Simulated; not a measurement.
# TbGe2Au2, PBE: a self-consistent calculation at fixed positions

Program: an electronic-structure code (development build), plane waves with its own PAW datasets. The cell is a crystal's, with a point defect. It was generated, and needn't be a real material.

## Input

Lengths are in Å, energies in eV and positions fractional. Keys for the starting density, mixing and convergence are left out.

```yaml
crystal:
  lattice:
    - [0.036622, 4.185534, 0.001621]
    - [4.167405, 0.036622, 0.097282]
    - [1.978808, 2.109025, -5.233951]
  atoms:
    - { symbol: Tb, position: [0.056721, 0.002751, 0.989749] }
    - { symbol: Ge, position: [0.430905, 0.37135, 0.273875] }
    - { symbol: Au, position: [0.642869, 0.605056, 0.819801] }
    - { symbol: Ge, position: [0.726065, 0.255408, 0.453208] }
    - { symbol: Au, position: [0.202611, 0.791314, 0.500063] }
kpoints:
  mp_grid: { grid: [5, 5, 4], shift: [0.5, 0.0, 0.5] }
magnetization:
  spin_polarized: true
scf:
  occupations: { method: fermi_dirac }
hamiltonian:
  pseudopotentials: { kind: paw }
  xc: pbe
basis:
  ecutwfc: 420
```

## Result

- Free energy: -44830.1892 eV per cell, -8966.0378 eV per atom (its zero depends on the PAW datasets)
- Energy extrapolated to zero smearing: -44830.0717 eV per cell
- Valence electrons: 85
- k-points at the start of the run: 50
- Spin: collinear
- Total spin moment of the cell: about 5.8 μB

Electrons near each atom are the smooth valence density's integral over a sphere (radii in Å: Tb 1.40, Ge 1.40, Au 1.40). The spheres may overlap, only waves up to 11 Å⁻¹ are summed, and the values aren't ionic charges. The spin moments are the program's own, from other spheres that don't overlap.

| Atom | Electrons | Spin moment, μB |
|---|---|---|
| Tb 1 | 16.74 | 5.74 |
| Ge 2 | 14.12 | 0.00 |
| Au 3 | 18.19 | 0.00 |
| Ge 4 | 13.70 | 0.00 |
| Au 5 | 18.23 | 0.00 |

Long-wave Fourier components of the smooth valence density, as its integral over the cell times exp(-iG·r), in electrons:

| h k l | d, Å | Re | Im |
|---|---|---|---|
| 0 0 1 | 5.279 | -7.06 | 0.04 |
| 0 1 0 | 3.936 | -1.87 | 3.12 |
| 1 0 0 | 3.891 | -3.48 | -0.99 |
| 1 0 1 | 3.890 | -3.07 | 6.89 |
| 0 1 1 | 3.813 | -12.0 | 0.04 |
| 1 1 1 | 2.978 | 9.54 | -17.1 |
| 1 -1 0 | 2.926 | 11.5 | -17.8 |
| 0 1 -1 | 2.752 | 20.8 | 2.67 |
| 1 0 -1 | 2.694 | 14.9 | -1.34 |
| 1 0 2 | 2.693 | 14.1 | -14.9 |
| 0 0 2 | 2.639 | 12.9 | 17.0 |
| 1 1 0 | 2.632 | 31.9 | -4.14 |
| 0 1 2 | 2.628 | 25.6 | -2.44 |
| 1 -1 1 | 2.595 | 28.1 | 6.91 |

This state isn't known to be the ground state. An open f shell has many self-consistent states, and a run often ends in a higher one.
